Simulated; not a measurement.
# K4Se4Ag2, PBE: a self-consistent calculation at fixed positions

Program: an electronic-structure code (development build), plane waves with its own PAW datasets. The cell is a known structure type with other elements put in, then strained and with its atoms displaced. It was generated, and needn't be a real material.

## Input

Lengths are in Å, energies in eV and positions fractional. Keys for the starting density, mixing and convergence are left out.

```yaml
crystal:
  lattice:
    - [0.030037, 0.01923, 6.449415]
    - [7.138991, 0.014187, 0.033592]
    - [3.567706, 6.740611, -3.187858]
  atoms:
    - { symbol: K, position: [0.148697, 0.201889, 0.285712] }
    - { symbol: K, position: [0.851873, 0.81086, 0.702292] }
    - { symbol: K, position: [0.37172, 0.48068, 0.701762] }
    - { symbol: K, position: [0.639895, 0.515747, 0.290856] }
    - { symbol: Se, position: [0.899664, 0.291576, 0.79326] }
    - { symbol: Se, position: [0.100931, 0.70561, 0.203782] }
    - { symbol: Se, position: [0.605056, 0.088753, 0.197743] }
    - { symbol: Se, position: [0.393361, 0.921366, 0.789504] }
    - { symbol: Ag, position: [0.243821, 0.996235, 0.001031] }
    - { symbol: Ag, position: [0.731291, 0.005805, 0.990714] }
kpoints:
  mp_grid: { grid: [3, 3, 3], shift: [0.5, 0.0, 0.5] }
magnetization:
  spin_polarized: false
scf:
  occupations: { method: methfessel_paxton, width: 0.0352 }
  lower_state_search: "off"
hamiltonian:
  pseudopotentials: { kind: paw }
  xc: pbe
basis:
  ecutwfc: 420
```

## Result

- Free energy: -43214.8848 eV per cell, -4321.4885 eV per atom (its zero depends on the PAW datasets)
- Energy extrapolated to zero smearing: -43214.8843 eV per cell
- Valence electrons: 138
- k-points at the start of the run: 14
- Spin: not polarised

Electrons near each atom are the smooth valence density's integral over a sphere (radii in Å: K 1.40, Se 1.40, Ag 1.40). The spheres may overlap, only waves up to 11 Å⁻¹ are summed, and the values aren't ionic charges.

| Atom | Electrons |
|---|---|
| K 1 | 7.82 |
| K 2 | 7.82 |
| K 3 | 7.83 |
| K 4 | 7.82 |
| Se 5 | 15.05 |
| Se 6 | 15.04 |
| Se 7 | 15.08 |
| Se 8 | 15.08 |
| Ag 9 | 18.26 |
| Ag 10 | 18.27 |

Long-wave Fourier components of the smooth valence density, as its integral over the cell times exp(-iG·r), in electrons:

| h k l | d, Å | Re | Im |
|---|---|---|---|
| 0 0 1 | 6.743 | 43.1 | 1.06 |
| 0 1 1 | 6.319 | 43.0 | 1.30 |
| 0 1 0 | 6.299 | 41.7 | -1.46 |
| 1 0 0 | 5.832 | -1.76 | 0.07 |
| 1 0 -1 | 5.805 | 0.40 | 0.67 |
| 1 1 0 | 4.808 | -0.42 | 0.44 |
| 1 -1 -1 | 4.763 | -3.47 | -0.67 |
| 1 1 1 | 3.928 | 24.2 | 0.62 |
| 1 1 -1 | 3.902 | -25.5 | 0.46 |
| 1 -1 0 | 3.894 | -26.0 | -0.87 |
| 1 -1 -2 | 3.887 | 23.7 | -0.13 |
| 0 1 2 | 3.811 | 33.9 | 1.24 |
| 0 1 -1 | 3.797 | 33.7 | -3.02 |
| 1 0 1 | 3.698 | -1.84 | -0.41 |

This state isn't known to be the ground state.
